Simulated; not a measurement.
# BrCe2O2, r2SCAN with spin-orbit coupling: a self-consistent calculation at fixed positions

Program: an electronic-structure code (development build), plane waves with its own PAW datasets. The cell is a known structure type with other elements put in, at an estimated volume. It was generated, and needn't be a real material.

## Input

Lengths are in Å, energies in eV and positions fractional. Keys for the starting density, mixing and convergence are left out.

```yaml
crystal:
  lattice:
    - [0.0, 3.976252, 0.0]
    - [3.976252, 0.0, 0.0]
    - [1.988126, 1.988126, -6.30261]
  atoms:
    - { symbol: Br, position: [0.0, 0.0, 0.0] }
    - { symbol: Ce, position: [0.344, 0.344, 0.312] }
    - { symbol: Ce, position: [0.656, 0.656, 0.688] }
    - { symbol: O, position: [0.25, 0.75, 0.5] }
    - { symbol: O, position: [0.75, 0.25, 0.5] }
kpoints:
  mp_grid: { grid: [5, 5, 3], shift: [0.5, 0.5, 0.5] }
magnetization:
  noncollinear: true
  spin_orbit: true
scf:
  occupations: { method: gaussian, width: 0.0146 }
hamiltonian:
  pseudopotentials: { kind: paw_fr }
  xc: r2scan
basis:
  ecutwfc: 500
```

## Result

- Free energy: -17085.7415 eV per cell, -3417.1483 eV per atom (its zero depends on the PAW datasets)
- Energy extrapolated to zero smearing: -17085.7402 eV per cell
- Valence electrons: 43
- k-points at the start of the run: 24
- Spin: spinor wavefunctions, with every site's spin moment under 0.01 μB

Electrons near each atom are the smooth valence density's integral over a sphere (radii in Å: Br 1.40, Ce 1.40, O 0.95). The spheres may overlap, only waves up to 11 Å⁻¹ are summed, and the values aren't ionic charges.

| Atom | Electrons |
|---|---|
| Br 1 | 6.12 |
| Ce 2 | 9.47 |
| Ce 3 | 9.47 |
| O 4 | 5.78 |
| O 5 | 5.78 |

Long-wave Fourier components of the smooth valence density, as its integral over the cell times exp(-iG·r), in electrons:

| h k l | d, Å | Re | Im |
|---|---|---|---|
| 0 0 1 | 6.303 | -12.8 | 0.00 |
| 0 1 0 | 3.792 | -3.14 | 0.00 |
| 0 1 1 | 3.792 | -3.14 | 0.00 |
| 1 0 0 | 3.792 | -3.14 | 0.00 |
| 1 0 1 | 3.792 | -3.14 | 0.00 |
| 0 0 2 | 3.151 | 5.54 | 0.00 |
| 0 1 -1 | 2.888 | 11.1 | 0.00 |
| 1 0 -1 | 2.888 | 11.1 | 0.00 |
| 0 1 2 | 2.888 | 11.1 | 0.00 |
| 1 0 2 | 2.888 | 11.1 | 0.00 |
| 1 1 1 | 2.812 | 2.18 | 0.00 |
| 1 -1 0 | 2.812 | 2.18 | 0.00 |
| 1 1 0 | 2.568 | 7.67 | 0.00 |
| 1 1 2 | 2.568 | 7.67 | 0.00 |

A later search on this cell and these settings reached a state 196 meV per atom lower, so the state above isn't the ground state. An open f shell has many self-consistent states, and a run often ends in a higher one.
